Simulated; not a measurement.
# Eu2As2Ag2, PBE: a self-consistent calculation at fixed positions

Program: an electronic-structure code (development build), plane waves with its own PAW datasets. The cell matches entry 7209306 of the Crystallography Open Database, at 0.985 times its volume per atom.

## Input

Lengths are in Å, energies in eV and positions fractional. Keys for the starting density, mixing and convergence are left out.

```yaml
crystal:
  lattice:
    - [4.49342484, 0.0, 0.0]
    - [-2.24671242, 3.89141934, 0.0]
    - [0.0, 0.0, 8.06647368]
  atoms:
    - { symbol: Eu, position: [0.0, 0.0, 0.0] }
    - { symbol: Eu, position: [0.0, 0.0, 0.5] }
    - { symbol: As, position: [0.3333, 0.6667, 0.25] }
    - { symbol: As, position: [0.6666, 0.3333, 0.75] }
    - { symbol: Ag, position: [0.3333, 0.6667, 0.75] }
    - { symbol: Ag, position: [0.6666, 0.3333, 0.25] }
kpoints:
  mp_grid: { grid: [5, 5, 3], shift: [0.0, 0.0, 0.0] }
magnetization:
  spin_polarized: true
scf:
  occupations: { method: fermi_dirac }
hamiltonian:
  pseudopotentials: { kind: paw }
  xc: pbe
basis:
  ecutwfc: 420
```

## Result

- Free energy: -42431.1294 eV per cell, -7071.8549 eV per atom (its zero depends on the PAW datasets)
- Energy extrapolated to zero smearing: -42431.0591 eV per cell
- Valence electrons: 102
- k-points at the start of the run: 18
- Spin: collinear
- Total spin moment of the cell: about 13.9 μB

Electrons near each atom are the smooth valence density's integral over a sphere (radii in Å: Eu 1.40, As 1.40, Ag 1.40). The spheres may overlap, only waves up to 11 Å⁻¹ are summed, and the values aren't ionic charges. The spin moments are the program's own, from other spheres that don't overlap.

| Atom | Electrons | Spin moment, μB |
|---|---|---|
| Eu 1 | 14.78 | 6.81 |
| Eu 2 | 14.78 | 6.81 |
| As 3 | 14.15 | -0.05 |
| As 4 | 14.15 | -0.05 |
| Ag 5 | 18.20 | 0.00 |
| Ag 6 | 18.20 | 0.00 |

Long-wave Fourier components of the smooth valence density, as its integral over the cell times exp(-iG·r), in electrons:

| h k l | d, Å | Re | Im |
|---|---|---|---|
| 0 0 2 | 4.033 | -29.6 | 0.00 |
| 1 0 0 | 3.891 | -2.92 | -0.01 |
| 1 -1 0 | 3.891 | -2.92 | -0.01 |
| 0 1 0 | 3.891 | -2.91 | 0.00 |
| 1 0 1 | 3.505 | 4.93 | 0.00 |
| 1 0 -1 | 3.505 | -4.93 | 0.00 |
| 1 -1 1 | 3.505 | -4.93 | 0.00 |
| 1 -1 -1 | 3.505 | 4.93 | 0.00 |
| 0 1 1 | 3.505 | -4.93 | 0.00 |
| 0 1 -1 | 3.505 | 4.93 | 0.00 |
| 1 0 2 | 2.800 | 39.8 | 0.01 |
| 1 0 -2 | 2.800 | 39.8 | 0.01 |
| 1 -1 2 | 2.800 | 39.8 | 0.01 |
| 1 -1 -2 | 2.800 | 39.8 | 0.01 |

This state isn't known to be the ground state.
